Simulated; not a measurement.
# LaAs2Fe2, a composed functional: a self-consistent calculation at fixed positions

Program: an electronic-structure code (development build), plane waves with its own PAW datasets. The cell is a known structure type with other elements put in, then strained and with its atoms displaced. It was generated, and needn't be a real material.

## Input

Lengths are in Å, energies in eV and positions fractional. Keys for the starting density, mixing and convergence are left out.

```yaml
crystal:
  lattice:
    - [-0.00138, 3.87839, 0.006542]
    - [3.88406, -0.00138, -0.007314]
    - [1.953361, 1.927752, -6.36621]
  atoms:
    - { symbol: La, position: [0.985051, 0.018179, 0.008903] }
    - { symbol: As, position: [0.39286, 0.356696, 0.260444] }
    - { symbol: As, position: [0.7138, 0.641828, 0.735208] }
    - { symbol: Fe, position: [0.707122, 0.230944, 0.593341] }
    - { symbol: Fe, position: [0.251508, 0.742194, 0.505122] }
kpoints:
  mp_grid: { grid: [5, 5, 3], shift: [0.5, 0.5, 0.5] }
magnetization:
  spin_polarized: false
scf:
  occupations: { method: fermi_dirac, width: 0.0823 }
  lower_state_search: "off"
hamiltonian:
  pseudopotentials: { kind: paw }
  xc: { exchange: b88, correlation: lyp }
basis:
  ecutwfc: 420
```

## Result

- Free energy: -24980.0254 eV per cell, -4996.0051 eV per atom (its zero depends on the PAW datasets)
- Energy extrapolated to zero smearing: -24979.9531 eV per cell
- Valence electrons: 73
- k-points at the start of the run: 38
- Spin: not polarised

Electrons near each atom are the smooth valence density's integral over a sphere (radii in Å: La 1.40, As 1.40, Fe 1.40). The spheres may overlap, only waves up to 11 Å⁻¹ are summed, and the values aren't ionic charges.

| Atom | Electrons |
|---|---|
| La 1 | 8.26 |
| As 2 | 14.18 |
| As 3 | 14.80 |
| Fe 4 | 16.03 |
| Fe 5 | 15.80 |

Long-wave Fourier components of the smooth valence density, as its integral over the cell times exp(-iG·r), in electrons:

| h k l | d, Å | Re | Im |
|---|---|---|---|
| 0 0 1 | 6.366 | -20.7 | 8.14 |
| 0 1 1 | 3.719 | -5.26 | -2.57 |
| 1 0 0 | 3.713 | -9.54 | 4.11 |
| 0 1 0 | 3.711 | -7.96 | -0.68 |
| 1 0 1 | 3.707 | -15.3 | 6.65 |
| 0 0 2 | 3.183 | -0.05 | -12.8 |
| 0 1 2 | 2.871 | 8.44 | 5.41 |
| 1 0 -1 | 2.868 | 28.2 | -1.46 |
| 0 1 -1 | 2.860 | 13.4 | -3.08 |
| 1 0 2 | 2.858 | 23.9 | -8.20 |
| 1 -1 0 | 2.745 | -0.53 | -6.64 |
| 1 1 1 | 2.744 | -0.72 | -3.96 |
| 1 -1 -1 | 2.526 | 17.4 | 8.55 |
| 1 1 2 | 2.520 | 23.2 | -8.81 |

This state isn't known to be the ground state.
